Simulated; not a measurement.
# Ca6Pd2, PBE: a self-consistent calculation at fixed positions

Program: an electronic-structure code (development build), plane waves with its own PAW datasets. The cell is a known structure type with other elements put in, at an estimated volume. It was generated, and needn't be a real material.

## Input

Lengths are in Å, energies in eV and positions fractional. Keys for the starting density, mixing and convergence are left out.

```yaml
crystal:
  lattice:
    - [5.78817495, 0.0, 0.0]
    - [0.0, 5.78817495, 0.0]
    - [0.0, 0.0, 5.78817495]
  atoms:
    - { symbol: Ca, position: [0.25, 0.0, 0.5] }
    - { symbol: Ca, position: [0.5, 0.75, 0.0] }
    - { symbol: Ca, position: [0.75, 0.0, 0.5] }
    - { symbol: Ca, position: [0.5, 0.25, 0.0] }
    - { symbol: Ca, position: [0.0, 0.5, 0.75] }
    - { symbol: Ca, position: [0.0, 0.5, 0.25] }
    - { symbol: Pd, position: [0.0, 0.0, 0.0], spin: 1, spin_axis: [0.44721, 0.0, 0.89443] }
    - { symbol: Pd, position: [0.5, 0.5, 0.5], spin: 1, spin_axis: [0.44721, 0.0, -0.89443] }
kpoints:
  mp_grid: { grid: [3, 3, 3], shift: [0.0, 0.0, 0.0] }
magnetization:
  noncollinear: true
  spin_orbit: false
scf:
  occupations: { method: fermi_dirac, width: 0.0789 }
hamiltonian:
  pseudopotentials: { kind: paw }
  xc: pbe
basis:
  ecutwfc: 420
```

## Result

- Free energy: -24846.6147 eV per cell, -3105.8268 eV per atom (its zero depends on the PAW datasets)
- Energy extrapolated to zero smearing: -24846.5198 eV per cell
- Valence electrons: 96
- k-points at the start of the run: 4
- Spin: spinor wavefunctions, with every site's spin moment under 0.01 μB

Electrons near each atom are the smooth valence density's integral over a sphere (radii in Å: Ca 1.40, Pd 1.40). The spheres may overlap, only waves up to 11 Å⁻¹ are summed, and the values aren't ionic charges.

| Atom | Electrons |
|---|---|
| Ca 1 | 8.57 |
| Ca 2 | 8.57 |
| Ca 3 | 8.57 |
| Ca 4 | 8.57 |
| Ca 5 | 8.57 |
| Ca 6 | 8.57 |
| Pd 7 | 17.19 |
| Pd 8 | 17.19 |

Long-wave Fourier components of the smooth valence density, as its integral over the cell times exp(-iG·r), in electrons:

| h k l | d, Å | Re | Im |
|---|---|---|---|
| 0 1 1 | 4.093 | 14.5 | 0.00 |
| 0 1 -1 | 4.093 | 14.5 | 0.00 |
| 1 0 1 | 4.093 | 14.5 | 0.00 |
| 1 0 -1 | 4.093 | 14.5 | 0.00 |
| 1 1 0 | 4.093 | 14.5 | 0.00 |
| 1 -1 0 | 4.093 | 14.5 | 0.00 |
| 0 0 2 | 2.894 | 33.3 | 0.00 |
| 0 2 0 | 2.894 | 33.3 | 0.00 |
| 2 0 0 | 2.894 | 33.3 | 0.00 |
| 0 1 2 | 2.589 | 19.6 | 0.00 |
| 0 1 -2 | 2.589 | 19.6 | 0.00 |
| 0 2 1 | 2.589 | -19.6 | 0.00 |
| 0 2 -1 | 2.589 | -19.6 | 0.00 |
| 1 0 2 | 2.589 | -19.6 | 0.00 |

This state isn't known to be the ground state.
